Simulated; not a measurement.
# As6VHf, a composed functional: a self-consistent calculation at fixed positions

Program: an electronic-structure code (development build), plane waves with its own PAW datasets. The cell is a known structure type with other elements put in, at an estimated volume. It was generated, and needn't be a real material.

## Input

Lengths are in Å, energies in eV and positions fractional. Keys for the starting density, mixing and convergence are left out.

```yaml
crystal:
  lattice:
    - [0.0, 4.725199, 4.725199]
    - [4.725199, 0.0, 4.725199]
    - [4.725199, 4.725199, 0.0]
  atoms:
    - { symbol: As, position: [0.24491, 0.24491, 0.75509] }
    - { symbol: As, position: [0.75509, 0.75509, 0.24491] }
    - { symbol: As, position: [0.75509, 0.24491, 0.24491] }
    - { symbol: As, position: [0.24491, 0.75509, 0.75509] }
    - { symbol: As, position: [0.24491, 0.75509, 0.24491] }
    - { symbol: As, position: [0.75509, 0.24491, 0.75509] }
    - { symbol: V, position: [0.5, 0.5, 0.5] }
    - { symbol: Hf, position: [0.0, 0.0, 0.0] }
kpoints:
  mp_grid: { grid: [4, 4, 4], shift: [0.0, 0.0, 0.0] }
magnetization:
  spin_polarized: false
scf:
  occupations: { method: methfessel_paxton, width: 0.0178 }
  lower_state_search: "off"
hamiltonian:
  pseudopotentials: { kind: paw }
  xc: { exchange: r2scan, correlation: pbesol }
basis:
  ecutwfc: 500
```

## Result

- Free energy: -47881.8723 eV per cell, -5985.2340 eV per atom (its zero depends on the PAW datasets)
- Energy extrapolated to zero smearing: -47881.8720 eV per cell
- Valence electrons: 129
- k-points at the start of the run: 8
- Spin: not polarised

Electrons near each atom are the smooth valence density's integral over a sphere (radii in Å: As 1.40, V 1.40, Hf 1.40). The spheres may overlap, only waves up to 11 Å⁻¹ are summed, and the values aren't ionic charges.

| Atom | Electrons |
|---|---|
| As 1 | 14.12 |
| As 2 | 14.12 |
| As 3 | 14.12 |
| As 4 | 14.12 |
| As 5 | 14.12 |
| As 6 | 14.12 |
| V 7 | 12.59 |
| Hf 8 | 25.25 |

Long-wave Fourier components of the smooth valence density, as its integral over the cell times exp(-iG·r), in electrons:

| h k l | d, Å | Re | Im |
|---|---|---|---|
| 0 0 1 | 5.456 | 14.1 | 0.00 |
| 0 1 0 | 5.456 | 14.1 | 0.00 |
| 1 0 0 | 5.456 | 14.1 | 0.00 |
| 1 1 1 | 5.456 | 14.1 | 0.00 |
| 0 1 1 | 4.725 | 57.4 | 0.00 |
| 1 0 1 | 4.725 | 57.4 | 0.00 |
| 1 1 0 | 4.725 | 57.4 | 0.00 |
| 0 1 -1 | 3.341 | 6.50 | 0.00 |
| 1 0 -1 | 3.341 | 6.50 | 0.00 |
| 1 1 2 | 3.341 | 6.50 | 0.00 |
| 1 2 1 | 3.341 | 6.50 | 0.00 |
| 1 -1 0 | 3.341 | 6.50 | 0.00 |
| 2 1 1 | 3.341 | 6.50 | 0.00 |
| 0 1 2 | 2.849 | 8.30 | 0.00 |

This state isn't known to be the ground state.
